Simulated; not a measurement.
# Be2Li2Sb2Sc2Au4In2, r2SCAN: a self-consistent calculation at fixed positions

Program: an electronic-structure code (development build), plane waves with its own PAW datasets. The cell is a stack of two films. It was generated, and needn't be a real material.

## Input

Lengths are in Å, energies in eV and positions fractional. Keys for the starting density, mixing and convergence are left out.

```yaml
crystal:
  lattice:
    - [4.387881, 0.052288, 0.061245]
    - [-2.239223, -3.804497, -0.019457]
    - [0.206734, -0.04352, 15.033192]
  atoms:
    - { symbol: Be, position: [0.50534, 0.608042, 0.086834] }
    - { symbol: Be, position: [0.860786, 0.269656, 0.291974] }
    - { symbol: Li, position: [0.168862, 0.926504, 0.154563] }
    - { symbol: Li, position: [0.21468, 0.922896, 0.348022] }
    - { symbol: Sb, position: [0.570999, 0.591674, 0.245351] }
    - { symbol: Sb, position: [0.872308, 0.285607, 0.049108] }
    - { symbol: Sc, position: [0.872305, 0.380638, 0.585077] }
    - { symbol: Sc, position: [0.552954, 0.759998, 0.875625] }
    - { symbol: Au, position: [0.193621, 0.985108, 0.514607] }
    - { symbol: Au, position: [0.887598, 0.326675, 0.787036] }
    - { symbol: Au, position: [0.542178, 0.622815, 0.661142] }
    - { symbol: Au, position: [0.250941, 0.05735, 0.946566] }
    - { symbol: In, position: [0.57339, 0.65939, 0.452772] }
    - { symbol: In, position: [0.25792, 0.025921, 0.745061] }
kpoints:
  mp_grid: { grid: [5, 5, 2], shift: [0.0, 0.0, 0.5] }
magnetization:
  spin_polarized: false
scf:
  occupations: { method: fermi_dirac }
  lower_state_search: "off"
hamiltonian:
  pseudopotentials: { kind: paw }
  xc: r2scan
basis:
  ecutwfc: 500
```

## Result

- Free energy: -81755.9280 eV per cell, -5839.7091 eV per atom (its zero depends on the PAW datasets)
- Energy extrapolated to zero smearing: -81755.8573 eV per cell
- Valence electrons: 164
- k-points at the start of the run: 25
- Spin: not polarised

Electrons near each atom are the smooth valence density's integral over a sphere (radii in Å: Be 1.31, Li 1.40, Sb 1.40, Sc 1.40, Au 1.40, In 1.40). The spheres may overlap, only waves up to 11 Å⁻¹ are summed, and the values aren't ionic charges.

| Atom | Electrons |
|---|---|
| Be 1 | 1.82 |
| Be 2 | 1.54 |
| Li 3 | 2.77 |
| Li 4 | 2.88 |
| Sb 5 | 13.31 |
| Sb 6 | 13.24 |
| Sc 7 | 9.78 |
| Sc 8 | 9.72 |
| Au 9 | 18.17 |
| Au 10 | 18.22 |
| Au 11 | 18.10 |
| Au 12 | 18.05 |
| In 13 | 11.64 |
| In 14 | 11.84 |

Long-wave Fourier components of the smooth valence density, as its integral over the cell times exp(-iG·r), in electrons:

| h k l | d, Å | Re | Im |
|---|---|---|---|
| 0 0 1 | 15.029 | -5.21 | 37.0 |
| 0 0 2 | 7.514 | 5.48 | -2.35 |
| 0 0 3 | 5.010 | -5.70 | 4.40 |
| 1 -1 0 | 3.833 | 12.0 | -8.43 |
| 0 1 0 | 3.777 | 1.26 | -0.64 |
| 0 0 4 | 3.757 | 27.0 | 1.58 |
| 1 0 0 | 3.754 | -9.45 | -2.48 |
| 1 -1 1 | 3.733 | -14.5 | -5.36 |
| 1 -1 -1 | 3.696 | -15.5 | 16.4 |
| 0 1 1 | 3.669 | 18.3 | -14.5 |
| 1 0 1 | 3.665 | 12.8 | 5.73 |
| 0 1 -1 | 3.658 | -1.23 | -25.6 |
| 1 0 -1 | 3.619 | 5.01 | -3.82 |
| 1 -1 2 | 3.444 | 0.62 | -12.0 |

This state isn't known to be the ground state.
